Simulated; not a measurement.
# Pb3La, PBE: a self-consistent calculation at fixed positions

Program: an electronic-structure code (development build), plane waves with its own PAW datasets. The cell is a known structure type with other elements put in, then strained and with its atoms displaced. It was generated, and needn't be a real material.

## Input

Lengths are in Å, energies in eV and positions fractional. Keys for the starting density, mixing and convergence are left out.

```yaml
crystal:
  lattice:
    - [4.867615, 0.000736, -0.002984]
    - [0.000736, 4.862663, 0.001838]
    - [-0.002984, 0.001838, 4.867698]
  atoms:
    - { symbol: Pb, position: [0.983426, 0.568377, 0.563558] }
    - { symbol: Pb, position: [0.55062, 0.961803, 0.483985] }
    - { symbol: Pb, position: [0.408522, 0.509751, 0.036805] }
    - { symbol: La, position: [0.951774, 0.054465, 0.972415] }
kpoints:
  mp_grid: { grid: [4, 4, 4], shift: [0.5, 0.5, 0.5] }
magnetization:
  spin_polarized: false
scf:
  occupations: { method: gaussian, width: 0.0121 }
  lower_state_search: "off"
hamiltonian:
  pseudopotentials: { kind: paw }
  xc: pbe
basis:
  ecutwfc: 420
```

## Result

- Free energy: -41969.9058 eV per cell, -10492.4764 eV per atom (its zero depends on the PAW datasets)
- Energy extrapolated to zero smearing: -41969.9056 eV per cell
- Valence electrons: 53
- k-points at the start of the run: 32
- Spin: not polarised

Electrons near each atom are the smooth valence density's integral over a sphere (radii in Å: Pb 1.40, La 1.40). The spheres may overlap, only waves up to 11 Å⁻¹ are summed, and the values aren't ionic charges.

| Atom | Electrons |
|---|---|
| Pb 1 | 12.17 |
| Pb 2 | 12.14 |
| Pb 3 | 12.10 |
| La 4 | 8.31 |

Long-wave Fourier components of the smooth valence density, as its integral over the cell times exp(-iG·r), in electrons:

| h k l | d, Å | Re | Im |
|---|---|---|---|
| 0 0 1 | 4.868 | -3.08 | 1.89 |
| 1 0 0 | 4.868 | -1.70 | 0.78 |
| 0 1 0 | 4.863 | -3.32 | 5.25 |
| 1 0 -1 | 3.444 | -0.74 | -13.1 |
| 0 1 1 | 3.442 | -5.64 | -7.45 |
| 1 1 0 | 3.441 | -4.29 | 7.41 |
| 1 0 1 | 3.440 | -3.56 | 0.06 |
| 1 -1 0 | 3.440 | -3.85 | 8.18 |
| 0 1 -1 | 3.439 | -4.07 | -5.29 |
| 1 -1 -1 | 2.811 | 17.3 | 8.22 |
| 1 1 -1 | 2.810 | 22.3 | 3.23 |
| 1 1 1 | 2.809 | 22.3 | -2.03 |
| 1 -1 1 | 2.807 | 21.9 | 3.18 |
| 0 0 2 | 2.434 | 17.3 | -4.72 |

This state isn't known to be the ground state.
